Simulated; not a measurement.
# AuMn2, a composed functional: a self-consistent calculation at fixed positions

Program: an electronic-structure code (development build), plane waves with its own PAW datasets. The cell is a known structure type with other elements put in, at an estimated volume. It was generated, and needn't be a real material.

## Input

Lengths are in Å, energies in eV and positions fractional. Keys for the starting density, mixing and convergence are left out.

```yaml
crystal:
  lattice:
    - [0.0, 3.005372, 3.005372]
    - [3.005372, 0.0, 3.005372]
    - [3.005372, 3.005372, 0.0]
  atoms:
    - { symbol: Au, position: [0.0, 0.0, 0.0] }
    - { symbol: Mn, position: [0.25, 0.25, 0.25], spin: 4.5 }
    - { symbol: Mn, position: [0.75, 0.75, 0.75], spin: -4.5 }
kpoints:
  mp_grid: { grid: [5, 5, 5], shift: [0, 0, 0] }
magnetization:
  spin_polarized: true
scf:
  occupations: { method: fermi_dirac, width: 0.0207 }
hamiltonian:
  pseudopotentials: { kind: paw }
  xc:
    exchange: pbe
    correlation: pbe
    exx: { coeff: 0.396, omega: 0.222 }
basis:
  ecutwfc: 420
```

## Result

- Free energy: -20950.2945 eV per cell, -6983.4315 eV per atom (its zero depends on the PAW datasets)
- Energy extrapolated to zero smearing: -20950.2931 eV per cell
- Valence electrons: 49
- k-points at the start of the run: 10
- Spin: collinear
- Total spin moment of the cell: about -0.1 μB

Electrons near each atom are the smooth valence density's integral over a sphere (radii in Å: Au 1.40, Mn 1.40). The spheres may overlap, only waves up to 11 Å⁻¹ are summed, and the values aren't ionic charges. The spin moments are the program's own, from other spheres that don't overlap.

| Atom | Electrons | Spin moment, μB |
|---|---|---|
| Au 1 | 18.30 | -0.01 |
| Mn 2 | 14.16 | 4.44 |
| Mn 3 | 14.16 | -4.46 |

Long-wave Fourier components of the smooth valence density, as its integral over the cell times exp(-iG·r), in electrons:

| h k l | d, Å | Re | Im |
|---|---|---|---|
| 0 0 1 | 3.470 | 13.1 | 0.00 |
| 0 1 0 | 3.470 | 13.1 | 0.00 |
| 1 0 0 | 3.470 | 13.1 | 0.00 |
| 1 1 1 | 3.470 | 13.1 | 0.00 |
| 0 1 1 | 3.005 | -8.83 | 0.00 |
| 1 0 1 | 3.005 | -8.83 | 0.00 |
| 1 1 0 | 3.005 | -8.83 | 0.00 |
| 1 2 1 | 2.125 | 23.7 | 0.00 |
| 2 1 1 | 2.125 | 23.7 | 0.00 |
| 0 1 -1 | 2.125 | 23.7 | 0.00 |
| 1 0 -1 | 2.125 | 23.7 | 0.00 |
| 1 1 2 | 2.125 | 23.7 | 0.00 |
| 1 -1 0 | 2.125 | 23.7 | 0.00 |
| 1 1 -1 | 1.812 | 5.79 | 0.00 |

This state isn't known to be the ground state.
